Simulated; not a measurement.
# KAs4O6Br, r2SCAN: a self-consistent calculation at fixed positions

Program: an electronic-structure code (development build), plane waves with its own PAW datasets. The cell is strained, with displaced atoms. It was generated, and needn't be a real material.

## Input

Lengths are in Å, energies in eV and positions fractional. Keys for the starting density, mixing and convergence are left out.

```yaml
crystal:
  lattice:
    - [5.496838, -0.079327, 0.012188]
    - [-2.817118, 4.636981, 0.044261]
    - [0.020762, 0.099047, 8.95149]
  atoms:
    - { symbol: K, position: [0.985706, 0.008316, 0.479006] }
    - { symbol: As, position: [0.331449, 0.702608, 0.204942] }
    - { symbol: As, position: [0.68606, 0.336147, 0.201188] }
    - { symbol: As, position: [0.317479, 0.643515, 0.794591] }
    - { symbol: As, position: [0.678252, 0.366857, 0.786957] }
    - { symbol: O, position: [0.509826, 0.020813, 0.316247] }
    - { symbol: O, position: [0.483513, 0.465353, 0.316842] }
    - { symbol: O, position: [0.049874, 0.527799, 0.318543] }
    - { symbol: O, position: [0.987754, 0.51161, 0.653347] }
    - { symbol: O, position: [0.470585, 0.467073, 0.686901] }
    - { symbol: O, position: [0.489828, 0.016183, 0.668656] }
    - { symbol: Br, position: [0.987441, 0.997534, 0.98875] }
kpoints:
  mp_grid: { grid: [4, 4, 2], shift: [0.0, 0.0, 0.5] }
magnetization:
  spin_polarized: false
scf:
  occupations: { method: fermi_dirac }
  lower_state_search: "off"
hamiltonian:
  pseudopotentials: { kind: paw }
  xc: r2scan
basis:
  ecutwfc: 500
```

## Result

- Free energy: -27203.9197 eV per cell, -2266.9933 eV per atom (its zero depends on the PAW datasets)
- Energy extrapolated to zero smearing: -27203.9197 eV per cell
- Valence electrons: 112
- k-points at the start of the run: 16
- Spin: not polarised

Electrons near each atom are the smooth valence density's integral over a sphere (radii in Å: K 1.40, As 1.40, O 0.95, Br 1.40). The spheres may overlap, only waves up to 11 Å⁻¹ are summed, and the values aren't ionic charges.

| Atom | Electrons |
|---|---|
| K 1 | 7.78 |
| As 2 | 15.15 |
| As 3 | 14.57 |
| As 4 | 14.16 |
| As 5 | 14.81 |
| O 6 | 5.83 |
| O 7 | 5.60 |
| O 8 | 5.83 |
| O 9 | 5.63 |
| O 10 | 5.79 |
| O 11 | 5.59 |
| Br 12 | 6.05 |

Long-wave Fourier components of the smooth valence density, as its integral over the cell times exp(-iG·r), in electrons:

| h k l | d, Å | Re | Im |
|---|---|---|---|
| 0 0 1 | 8.950 | -2.12 | -0.99 |
| 1 -1 0 | 4.779 | -24.8 | -2.32 |
| 1 0 0 | 4.656 | -20.3 | -1.35 |
| 0 1 0 | 4.595 | -24.3 | -0.77 |
| 0 0 2 | 4.475 | -48.2 | -0.60 |
| 1 -1 -1 | 4.228 | -4.23 | -4.71 |
| 1 -1 1 | 4.203 | -2.01 | 5.26 |
| 1 0 1 | 4.157 | -3.96 | 0.56 |
| 0 1 1 | 4.125 | -2.89 | -3.93 |
| 1 0 -1 | 4.105 | -3.32 | 0.98 |
| 0 1 -1 | 4.051 | -5.09 | 7.58 |
| 1 -1 -2 | 3.278 | 33.5 | -3.31 |
| 1 -1 2 | 3.255 | 27.8 | 9.55 |
| 1 0 2 | 3.252 | 32.9 | 3.96 |

This state isn't known to be the ground state.
